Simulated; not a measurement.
# Ge7S9, PBE: a self-consistent calculation at fixed positions

Program: an electronic-structure code (development build), plane waves with its own PAW datasets. The system is an isolated atom, molecule or cluster in a periodic box.

## Input

Lengths are in Å, energies in eV and positions fractional. Keys for the starting density, mixing and convergence are left out.

```yaml
crystal:
  lattice:
    - [14.460248, 0.0, 0.0]
    - [0.0, 14.460248, 0.0]
    - [0.0, 0.0, 14.460248]
  atoms:
    - { symbol: Ge, position: [0.464509115, 0.653050249, 0.5] }
    - { symbol: Ge, position: [0.396257412, 0.326019803, 0.5] }
    - { symbol: Ge, position: [0.328005709, 0.484302539, 0.378923139] }
    - { symbol: S, position: [0.363496594, 0.637352787, 0.378923139] }
    - { symbol: S, position: [0.497269932, 0.310322341, 0.378923139] }
    - { symbol: Ge, position: [0.328005709, 0.484302539, 0.621076861] }
    - { symbol: S, position: [0.363496594, 0.637352787, 0.621076861] }
    - { symbol: S, position: [0.497269932, 0.310322341, 0.621076861] }
    - { symbol: S, position: [0.5, 0.5, 0.257846277] }
    - { symbol: Ge, position: [0.669264223, 0.326019803, 0.5] }
    - { symbol: Ge, position: [0.60101252, 0.484302539, 0.378923139] }
    - { symbol: S, position: [0.636503406, 0.637352787, 0.378923139] }
    - { symbol: S, position: [0.5, 0.5, 0.5] }
    - { symbol: Ge, position: [0.60101252, 0.484302539, 0.621076861] }
    - { symbol: S, position: [0.636503406, 0.637352787, 0.621076861] }
    - { symbol: S, position: [0.5, 0.5, 0.742153723] }
kpoints:
  mp_grid: { grid: [1, 1, 1], shift: [0.0, 0.0, 0.0] }
magnetization:
  spin_polarized: false
scf:
  occupations: { method: fermi_dirac }
  lower_state_search: "off"
hamiltonian:
  pseudopotentials: { kind: paw }
  xc: pbe
basis:
  ecutwfc: 420
```

## Result

- Free energy: -38176.6620 eV per cell, -2386.0414 eV per atom (its zero depends on the PAW datasets)
- Energy extrapolated to zero smearing: -38176.4565 eV per cell
- Valence electrons: 152
- k-points at the start of the run: 1
- Spin: not polarised

Electrons near each atom are the smooth valence density's integral over a sphere (radii in Å: Ge 1.40, S 1.32). The spheres may overlap, only waves up to 11 Å⁻¹ are summed, and the values aren't ionic charges.

| Atom | Electrons |
|---|---|
| Ge 1 | 12.97 |
| Ge 2 | 12.82 |
| Ge 3 | 12.51 |
| S 4 | 5.29 |
| S 5 | 5.13 |
| Ge 6 | 12.51 |
| S 7 | 5.29 |
| S 8 | 5.13 |
| S 9 | 5.05 |
| Ge 10 | 12.25 |
| Ge 11 | 13.03 |
| S 12 | 5.06 |
| S 13 | 5.55 |
| Ge 14 | 13.03 |
| S 15 | 5.06 |
| S 16 | 5.05 |

Long-wave Fourier components of the smooth valence density, as its integral over the cell times exp(-iG·r), in electrons:

| h k l | d, Å | Re | Im |
|---|---|---|---|
| 0 0 1 | 14.460 | -112 | 0.00 |
| 0 1 0 | 14.460 | -111 | -11.3 |
| 1 0 0 | 14.460 | -110 | -7.35 |
| 0 1 1 | 10.225 | 78.0 | 11.6 |
| 0 1 -1 | 10.225 | 78.0 | 11.6 |
| 1 0 1 | 10.225 | 79.7 | 5.13 |
| 1 0 -1 | 10.225 | 79.7 | 5.13 |
| 1 1 0 | 10.225 | 84.4 | 14.9 |
| 1 -1 0 | 10.225 | 75.4 | 0.37 |
| 1 1 1 | 8.349 | -59.3 | -11.9 |
| 1 1 -1 | 8.349 | -59.3 | -11.9 |
| 1 -1 1 | 8.349 | -49.8 | 0.88 |
| 1 -1 -1 | 8.349 | -49.8 | 0.88 |
| 0 0 2 | 7.230 | 37.2 | 0.00 |

This state isn't known to be the ground state.
